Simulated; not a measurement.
# SbNi, a composed functional: a self-consistent calculation at fixed positions

Program: an electronic-structure code (development build), plane waves with its own PAW datasets. The cell is a crystal's, with a point defect. It was generated, and needn't be a real material.

## Input

Lengths are in Å, energies in eV and positions fractional. Keys for the starting density, mixing and convergence are left out.

```yaml
crystal:
  lattice:
    - [-0.023223, 3.347685, 3.281926]
    - [3.124854, 0.139523, 3.11918]
    - [3.190626, 3.250711, 0.07375]
  atoms:
    - { symbol: Sb, position: [0.019839, 0.003712, 0.988543] }
    - { symbol: Ni, position: [0.271755, 0.238905, 0.225358], spin: 2.0 }
kpoints:
  mp_grid: { grid: [3, 3, 3], shift: [0, 0, 0] }
magnetization:
  spin_polarized: true
scf:
  occupations: { method: methfessel_paxton, width: 0.0317 }
hamiltonian:
  pseudopotentials: { kind: paw }
  xc:
    exchange: pbe
    correlation: pbe
    exx: [{ coeff: 0.183, omega: 0.923 }, { coeff: 0.112 }]
basis:
  ecutwfc: 420
```

## Result

The hybrid ran on the mesh above. Its free energy and density were then corrected to a 5×5×5 mesh, by adding the change that a PBE run showed between the two meshes.

- Free energy: -12324.0465 eV per cell, -6162.0233 eV per atom (its zero depends on the PAW datasets)
- Valence electrons: 33
- k-points at the start of the run: 14
- Spin: collinear
- Total spin moment of the cell: about 0.1 μB

Electrons near each atom are the smooth valence density's integral over a sphere (radii in Å: Sb 1.40, Ni 1.38). The spheres may overlap, only waves up to 11 Å⁻¹ are summed, and the values aren't ionic charges. The spin moments are the program's own, from other spheres that don't overlap.

| Atom | Electrons | Spin moment, μB |
|---|---|---|
| Sb 1 | 12.88 | 0.01 |
| Ni 2 | 17.22 | 0.16 |

Long-wave Fourier components of the smooth valence density, as its integral over the cell times exp(-iG·r), in electrons:

| h k l | d, Å | Re | Im |
|---|---|---|---|
| 1 0 0 | 3.787 | 8.29 | -16.1 |
| 1 1 1 | 3.749 | 8.99 | 14.0 |
| 0 0 1 | 3.638 | 12.4 | -13.8 |
| 0 1 0 | 3.538 | 10.9 | -14.8 |
| 1 0 1 | 3.223 | -4.74 | -0.77 |
| 0 1 1 | 3.168 | -4.41 | -2.63 |
| 1 1 0 | 3.156 | -4.82 | -0.41 |
| 2 1 1 | 2.343 | 18.7 | -1.96 |
| 1 1 2 | 2.276 | 18.1 | 2.76 |
| 1 0 -1 | 2.269 | 17.8 | -4.64 |
| 1 -1 0 | 2.243 | 17.9 | -3.01 |
| 1 2 1 | 2.204 | 17.8 | 1.11 |
| 0 1 -1 | 2.176 | 17.7 | -1.59 |
| 2 1 2 | 1.980 | 6.82 | -11.1 |

This state isn't known to be the ground state.
